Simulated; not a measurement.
# Pd2La2Sn4, RPBE: a self-consistent calculation at fixed positions

Program: an electronic-structure code (development build), plane waves with its own PAW datasets. The cell is a known structure type with other elements put in, at an estimated volume. It was generated, and needn't be a real material.

## Input

Lengths are in Å, energies in eV and positions fractional. Keys for the starting density, mixing and convergence are left out.

```yaml
crystal:
  lattice:
    - [4.702757, 0.0, 0.0]
    - [2.351378, -5.446615, 0.0]
    - [0.0, 0.0, -7.568377]
  atoms:
    - { symbol: Pd, position: [0.70764, 0.58472, 0.75] }
    - { symbol: Pd, position: [0.29236, 0.41528, 0.25] }
    - { symbol: La, position: [0.42454, 0.15092, 0.75] }
    - { symbol: La, position: [0.57546, 0.84908, 0.25] }
    - { symbol: Sn, position: [0.13949, 0.72102, 0.94872] }
    - { symbol: Sn, position: [0.86051, 0.27898, 0.44872] }
    - { symbol: Sn, position: [0.86051, 0.27898, 0.05128] }
    - { symbol: Sn, position: [0.13949, 0.72102, 0.55128] }
kpoints:
  mp_grid: { grid: [4, 4, 3], shift: [0.0, 0.0, 0.5] }
magnetization:
  spin_polarized: false
scf:
  occupations: { method: fermi_dirac }
  lower_state_search: "off"
hamiltonian:
  pseudopotentials: { kind: paw }
  xc: rpbe
basis:
  ecutwfc: 420
```

## Result

- Free energy: -50617.3713 eV per cell, -6327.1714 eV per atom (its zero depends on the PAW datasets)
- Energy extrapolated to zero smearing: -50617.2994 eV per cell
- Valence electrons: 114
- k-points at the start of the run: 14
- Spin: not polarised

Electrons near each atom are the smooth valence density's integral over a sphere (radii in Å: Pd 1.40, La 1.40, Sn 1.40). The spheres may overlap, only waves up to 11 Å⁻¹ are summed, and the values aren't ionic charges.

| Atom | Electrons |
|---|---|
| Pd 1 | 17.31 |
| Pd 2 | 17.31 |
| La 3 | 8.22 |
| La 4 | 8.22 |
| Sn 5 | 12.30 |
| Sn 6 | 12.30 |
| Sn 7 | 12.30 |
| Sn 8 | 12.30 |

Long-wave Fourier components of the smooth valence density, as its integral over the cell times exp(-iG·r), in electrons:

| h k l | d, Å | Re | Im |
|---|---|---|---|
| 0 1 0 | 5.447 | -26.3 | 0.00 |
| 0 1 1 | 4.421 | -17.3 | 0.00 |
| 0 1 -1 | 4.421 | 17.3 | 0.00 |
| 1 0 0 | 4.318 | 7.75 | 0.00 |
| 1 1 0 | 4.318 | 7.75 | 0.00 |
| 0 0 2 | 3.784 | -7.23 | 0.00 |
| 1 0 1 | 3.750 | -11.8 | 0.00 |
| 1 0 -1 | 3.750 | 11.8 | 0.00 |
| 1 1 1 | 3.750 | 11.8 | 0.00 |
| 1 1 -1 | 3.750 | -11.8 | 0.00 |
| 0 1 2 | 3.108 | 11.0 | 0.00 |
| 0 1 -2 | 3.108 | 11.0 | 0.00 |
| 1 2 0 | 2.874 | -12.3 | 0.00 |
| 1 -1 0 | 2.874 | -12.3 | 0.00 |

This state isn't known to be the ground state.
